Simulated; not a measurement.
# Cu2Sc2O4, r2SCAN +U: a self-consistent calculation at fixed positions

Program: an electronic-structure code (development build), plane waves with its own PAW datasets. The cell matches entry 4000161 of the Crystallography Open Database, at 0.967 times its volume per atom.

## Input

Lengths are in Å, energies in eV and positions fractional. Keys for the starting density, mixing and convergence are left out.

```yaml
crystal:
  lattice:
    - [3.18184159, 0.0, 0.0]
    - [-1.59092079, 2.75555215, 0.0]
    - [0.0, 0.0, 11.27930355]
  atoms:
    - { symbol: Cu, position: [0.3333, 0.6667, 0.25] }
    - { symbol: Cu, position: [0.6666, 0.3333, 0.75] }
    - { symbol: Sc, position: [0.0, 0.0, 0.0] }
    - { symbol: Sc, position: [0.0, 0.0, 0.5] }
    - { symbol: O, position: [0.3333, 0.6667, 0.0895] }
    - { symbol: O, position: [0.6666, 0.3333, 0.5895] }
    - { symbol: O, position: [0.3333, 0.6667, 0.4105] }
    - { symbol: O, position: [0.6667, 0.3334, 0.9105] }
kpoints:
  mp_grid: { grid: [6, 6, 2], shift: [0.0, 0.0, 0.5] }
magnetization:
  spin_polarized: true
scf:
  occupations: { method: methfessel_paxton, width: 0.0167 }
hamiltonian:
  pseudopotentials: { kind: paw }
  xc: r2scan
  hubbard:
    projectors: all-electron-ortho-atomic
    sites: [{ species: Cu, l: d, u_eff: 1.27 }]
total_charge: 2
basis:
  ecutwfc: 500
```

## Result

- Free energy: -19845.5986 eV per cell, -2480.6998 eV per atom (its zero depends on the PAW datasets)
- Energy extrapolated to zero smearing: -19845.5985 eV per cell
- Valence electrons: 82
- k-points at the start of the run: 36
- Spin: collinear
- Total spin moment of the cell: about 1.9 μB

Electrons near each atom are the smooth valence density's integral over a sphere (radii in Å: Cu 1.40, Sc 1.40, O 0.95). The spheres may overlap, only waves up to 11 Å⁻¹ are summed, and the values aren't ionic charges. The spin moments are the program's own, from other spheres that don't overlap.

| Atom | Electrons | Spin moment, μB |
|---|---|---|
| Cu 1 | 18.76 | 0.56 |
| Cu 2 | 18.76 | 0.56 |
| Sc 3 | 9.86 | 0.00 |
| Sc 4 | 9.86 | 0.00 |
| O 5 | 5.75 | 0.12 |
| O 6 | 5.74 | 0.12 |
| O 7 | 5.74 | 0.12 |
| O 8 | 5.75 | 0.12 |

Long-wave Fourier components of the smooth valence density, as its integral over the cell times exp(-iG·r), in electrons:

| h k l | d, Å | Re | Im |
|---|---|---|---|
| 0 0 2 | 5.640 | -6.81 | 0.00 |
| 0 0 4 | 2.820 | 28.9 | 0.00 |
| 1 0 0 | 2.756 | -10.8 | -0.01 |
| 1 -1 0 | 2.756 | -10.8 | -0.01 |
| 0 1 0 | 2.756 | -10.8 | 0.00 |
| 1 0 1 | 2.677 | -31.3 | -0.01 |
| 1 0 -1 | 2.677 | 31.3 | 0.01 |
| 1 -1 1 | 2.677 | 31.3 | 0.01 |
| 1 -1 -1 | 2.677 | -31.3 | -0.01 |
| 0 1 1 | 2.677 | 31.3 | 0.00 |
| 0 1 -1 | 2.677 | -31.3 | 0.00 |
| 1 0 2 | 2.476 | 20.2 | 0.01 |
| 1 0 -2 | 2.476 | 20.2 | 0.00 |
| 1 -1 2 | 2.476 | 20.2 | 0.00 |

This state isn't known to be the ground state.
